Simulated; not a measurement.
# Nb2O10P2, r2SCAN: a self-consistent calculation at fixed positions

Program: an electronic-structure code (development build), plane waves with its own PAW datasets. The cell matches entry 1517727 of the Crystallography Open Database, at 1.001 times its volume per atom.

## Input

Lengths are in Å, energies in eV and positions fractional. Keys for the starting density, mixing and convergence are left out.

```yaml
crystal:
  lattice:
    - [6.40639521, 0.0, 0.0]
    - [0.0, 6.40639521, 0.0]
    - [0.0, 0.0, 4.12657166]
  atoms:
    - { symbol: Nb, position: [0.25, 0.25, 0.7819] }
    - { symbol: Nb, position: [0.75, 0.75, 0.2181] }
    - { symbol: O, position: [0.25, 0.25, 0.2036] }
    - { symbol: O, position: [0.75, 0.75, 0.7964] }
    - { symbol: P, position: [0.25, 0.75, 0.5] }
    - { symbol: P, position: [0.75, 0.25, 0.5] }
    - { symbol: O, position: [0.75, 0.4446, 0.2877] }
    - { symbol: O, position: [0.0554, 0.75, 0.2877] }
    - { symbol: O, position: [0.75, 0.0554, 0.2877] }
    - { symbol: O, position: [0.4446, 0.75, 0.2877] }
    - { symbol: O, position: [0.25, 0.5554, 0.7123] }
    - { symbol: O, position: [0.5554, 0.25, 0.7123] }
    - { symbol: O, position: [0.25, 0.9446, 0.7123] }
    - { symbol: O, position: [0.9446, 0.25, 0.7123] }
kpoints:
  mp_grid: { grid: [3, 3, 4], shift: [0.5, 0.5, 0.5] }
magnetization:
  spin_polarized: false
scf:
  occupations: { method: fermi_dirac }
  lower_state_search: "off"
hamiltonian:
  pseudopotentials: { kind: paw }
  xc: r2scan
basis:
  ecutwfc: 500
```

## Result

- Free energy: -16343.0825 eV per cell, -1167.3630 eV per atom (its zero depends on the PAW datasets)
- Energy extrapolated to zero smearing: -16343.0825 eV per cell
- Valence electrons: 96
- k-points at the start of the run: 6
- Spin: not polarised

Electrons near each atom are the smooth valence density's integral over a sphere (radii in Å: Nb 1.40, O 0.95, P 1.39). The spheres may overlap, only waves up to 11 Å⁻¹ are summed, and the values aren't ionic charges.

| Atom | Electrons |
|---|---|
| Nb 1 | 12.20 |
| Nb 2 | 12.20 |
| O 3 | 5.79 |
| O 4 | 5.79 |
| P 5 | 9.96 |
| P 6 | 9.96 |
| O 7 | 6.00 |
| O 8 | 6.00 |
| O 9 | 6.00 |
| O 10 | 6.00 |
| O 11 | 6.00 |
| O 12 | 6.00 |
| O 13 | 6.00 |
| O 14 | 6.00 |

Long-wave Fourier components of the smooth valence density, as the integral over the cell of the density times exp(-iG·r), in electrons:

| h k l | d, Å | Re | Im |
|---|---|---|---|
| 1 1 0 | 4.530 | -8.69 | 0.00 |
| 1 -1 0 | 4.530 | 8.69 | 0.00 |
| 0 0 1 | 4.127 | -8.25 | 0.00 |
| 0 1 1 | 3.469 | 17.9 | 0.00 |
| 0 1 -1 | 3.469 | -17.9 | 0.00 |
| 1 0 1 | 3.469 | 17.9 | 0.00 |
| 1 0 -1 | 3.469 | -17.9 | 0.00 |
| 0 2 0 | 3.203 | -31.0 | 0.00 |
| 2 0 0 | 3.203 | -31.0 | 0.00 |
| 1 1 1 | 3.051 | -11.3 | 0.00 |
| 1 1 -1 | 3.051 | -11.3 | 0.00 |
| 1 -1 1 | 3.051 | 11.3 | 0.00 |
| 1 -1 -1 | 3.051 | 11.3 | 0.00 |
| 0 2 1 | 2.530 | -1.84 | 0.00 |

This state isn't known to be the ground state.
